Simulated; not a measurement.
# NbCrF6, PBE +U: a self-consistent calculation at fixed positions

Program: an electronic-structure code (development build), plane waves with its own PAW datasets. The cell is strained, with displaced atoms. It was generated, and needn't be a real material.

## Input

Lengths are in Å, energies in eV and positions fractional. Keys for the starting density, mixing and convergence are left out.

```yaml
crystal:
  lattice:
    - [0.065404, 5.597698, -0.027028]
    - [5.648509, 0.065404, -0.061773]
    - [2.904081, 2.85217, -4.195329]
  atoms:
    - { symbol: Nb, position: [0.012042, 0.996346, 0.989585], spin: 1.0 }
    - { symbol: Cr, position: [0.498936, 0.500854, 0.003595], spin: -3.0 }
    - { symbol: F, position: [0.251986, 0.251302, 0.992888] }
    - { symbol: F, position: [0.251157, 0.757745, 0.00058] }
    - { symbol: F, position: [0.746936, 0.755047, 0.008369] }
    - { symbol: F, position: [0.758834, 0.243562, 0.009592] }
    - { symbol: F, position: [0.222083, 0.223188, 0.56868] }
    - { symbol: F, position: [0.774348, 0.793031, 0.426536] }
kpoints:
  mp_grid: { grid: [4, 4, 4], shift: [0.0, 0.0, 0.0] }
magnetization:
  spin_polarized: true
scf:
  occupations: { method: cold, width: 0.1092 }
hamiltonian:
  pseudopotentials: { kind: paw }
  xc: pbe
  hubbard:
    projectors: all-electron-ortho-atomic
    sites:
      - { species: Cr, l: d, u: 2.92, j: 0.61 }
      - { species: Nb, l: d, u: 1.79, j: 0.46 }
basis:
  ecutwfc: 420
```

## Result

- Free energy: -12782.4246 eV per cell, -1597.8031 eV per atom (its zero depends on the PAW datasets)
- Energy extrapolated to zero smearing: -12782.4246 eV per cell
- Valence electrons: 69
- k-points at the start of the run: 36
- Spin: collinear
- Total spin moment of the cell: about -3.0 μB

Electrons near each atom are the smooth valence density's integral over a sphere (radii in Å: Nb 1.40, Cr 1.40, F 0.96). The spheres may overlap, only waves up to 11 Å⁻¹ are summed, and the values aren't ionic charges. The spin moments are the program's own, from other spheres that don't overlap.

| Atom | Electrons | Spin moment, μB |
|---|---|---|
| Nb 1 | 12.83 | 0.35 |
| Cr 2 | 13.17 | -3.08 |
| F 3 | 6.76 | 0.01 |
| F 4 | 6.83 | 0.03 |
| F 5 | 6.78 | 0.02 |
| F 6 | 6.78 | 0.02 |
| F 7 | 6.85 | -0.02 |
| F 8 | 6.80 | -0.02 |

Long-wave Fourier components of the smooth valence density, as its integral over the cell times exp(-iG·r), in electrons:

| h k l | d, Å | Re | Im |
|---|---|---|---|
| 0 1 1 | 4.717 | 1.78 | 0.92 |
| 1 0 1 | 4.660 | 2.58 | 0.12 |
| 0 1 0 | 4.621 | 1.41 | 0.11 |
| 1 0 0 | 4.620 | 0.08 | -0.70 |
| 0 0 1 | 4.150 | 33.3 | -0.31 |
| 1 1 1 | 4.021 | 31.4 | -1.00 |
| 1 -1 0 | 3.930 | 31.1 | 0.70 |
| 1 1 2 | 2.921 | 6.19 | -0.61 |
| 1 -1 -1 | 2.866 | 5.44 | -0.96 |
| 1 1 0 | 2.856 | 5.48 | -0.13 |
| 1 -1 1 | 2.841 | 6.07 | -0.19 |
| 0 2 1 | 2.823 | 4.59 | 0.38 |
| 2 0 1 | 2.798 | 4.53 | 0.75 |
| 0 1 2 | 2.506 | -7.95 | 1.41 |

This state isn't known to be the ground state.
